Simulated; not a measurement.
# O8As2Dy2, PBE +U: a self-consistent calculation at fixed positions

Program: an electronic-structure code (development build), plane waves with its own PAW datasets. The cell is strained, with displaced atoms. It was generated, and needn't be a real material.

## Input

Lengths are in Å, energies in eV and positions fractional. Keys for the starting density, mixing and convergence are left out.

```yaml
crystal:
  lattice:
    - [-3.525195, 3.491586, 3.117983]
    - [3.505991, -3.569415, 3.183666]
    - [3.5617, 3.605919, -3.205182]
  atoms:
    - { symbol: O, position: [0.504314, 0.326926, 0.181008] }
    - { symbol: O, position: [0.116855, 0.419635, 0.332886] }
    - { symbol: O, position: [0.138876, 0.341153, 0.802025] }
    - { symbol: O, position: [0.067629, 0.748896, 0.68576] }
    - { symbol: O, position: [0.236158, 0.914338, 0.302281] }
    - { symbol: O, position: [0.693322, 0.516532, 0.862501] }
    - { symbol: O, position: [0.588809, 0.913993, 0.696817] }
    - { symbol: O, position: [0.68635, 0.861683, 0.176045] }
    - { symbol: As, position: [0.507472, 0.53401, 0.026414] }
    - { symbol: As, position: [0.214823, 0.736892, 0.508174] }
    - { symbol: Dy, position: [0.990352, 0.003777, 0.002899], spin: 5.0 }
    - { symbol: Dy, position: [0.747917, 0.234803, 0.487391], spin: -5.0 }
kpoints:
  mp_grid: { grid: [4, 4, 4], shift: [0.0, 0.5, 0.5] }
magnetization:
  spin_polarized: true
scf:
  occupations: { method: fermi_dirac, width: 0.0566 }
hamiltonian:
  pseudopotentials: { kind: paw }
  xc: pbe
  hubbard:
    sites: [{ species: Dy, l: f, u_eff: 3.04 }]
    projectors: all-electron-ortho-atomic
basis:
  ecutwfc: 420
```

## Result

- Free energy: -35466.9280 eV per cell, -2955.5773 eV per atom (its zero depends on the PAW datasets)
- Energy extrapolated to zero smearing: -35466.9280 eV per cell
- Valence electrons: 118
- k-points at the start of the run: 32
- Spin: collinear
- Total spin moment of the cell: about 0.0 μB

Electrons near each atom are the smooth valence density's integral over a sphere (radii in Å: O 0.95, As 1.40, Dy 1.40). The spheres may overlap, only waves up to 11 Å⁻¹ are summed, and the values aren't ionic charges. The spin moments are the program's own, from other spheres that don't overlap.

| Atom | Electrons | Spin moment, μB |
|---|---|---|
| O 1 | 5.76 | 0.00 |
| O 2 | 5.93 | 0.00 |
| O 3 | 5.76 | 0.00 |
| O 4 | 5.97 | 0.00 |
| O 5 | 5.69 | 0.00 |
| O 6 | 5.82 | 0.00 |
| O 7 | 5.76 | 0.00 |
| O 8 | 6.05 | 0.00 |
| As 9 | 17.16 | 0.00 |
| As 10 | 17.19 | 0.00 |
| Dy 11 | 17.81 | 4.89 |
| Dy 12 | 17.74 | -4.88 |

Long-wave Fourier components of the smooth valence density, as its integral over the cell times exp(-iG·r), in electrons:

| h k l | d, Å | Re | Im |
|---|---|---|---|
| 0 0 1 | 5.033 | 1.57 | -3.15 |
| 1 -1 0 | 4.982 | -0.07 | 3.47 |
| 0 1 -1 | 4.770 | 4.56 | 4.13 |
| 1 0 -1 | 4.717 | -2.03 | -1.37 |
| 0 1 0 | 4.689 | 1.64 | 2.14 |
| 1 0 0 | 4.655 | 4.99 | 3.21 |
| 1 -1 1 | 3.548 | 54.5 | -1.56 |
| 1 -1 -1 | 3.534 | 56.3 | 4.30 |
| 1 1 -1 | 3.150 | -1.31 | -3.01 |
| 0 1 -2 | 2.870 | -8.26 | 3.93 |
| 1 0 -2 | 2.855 | 1.17 | -1.94 |
| 1 -2 1 | 2.845 | -2.24 | -4.86 |
| 1 -2 0 | 2.824 | -7.15 | 1.94 |
| 0 1 1 | 2.818 | -5.43 | -0.65 |

This state isn't known to be the ground state. An open f shell has many self-consistent states, and a run often ends in a higher one.
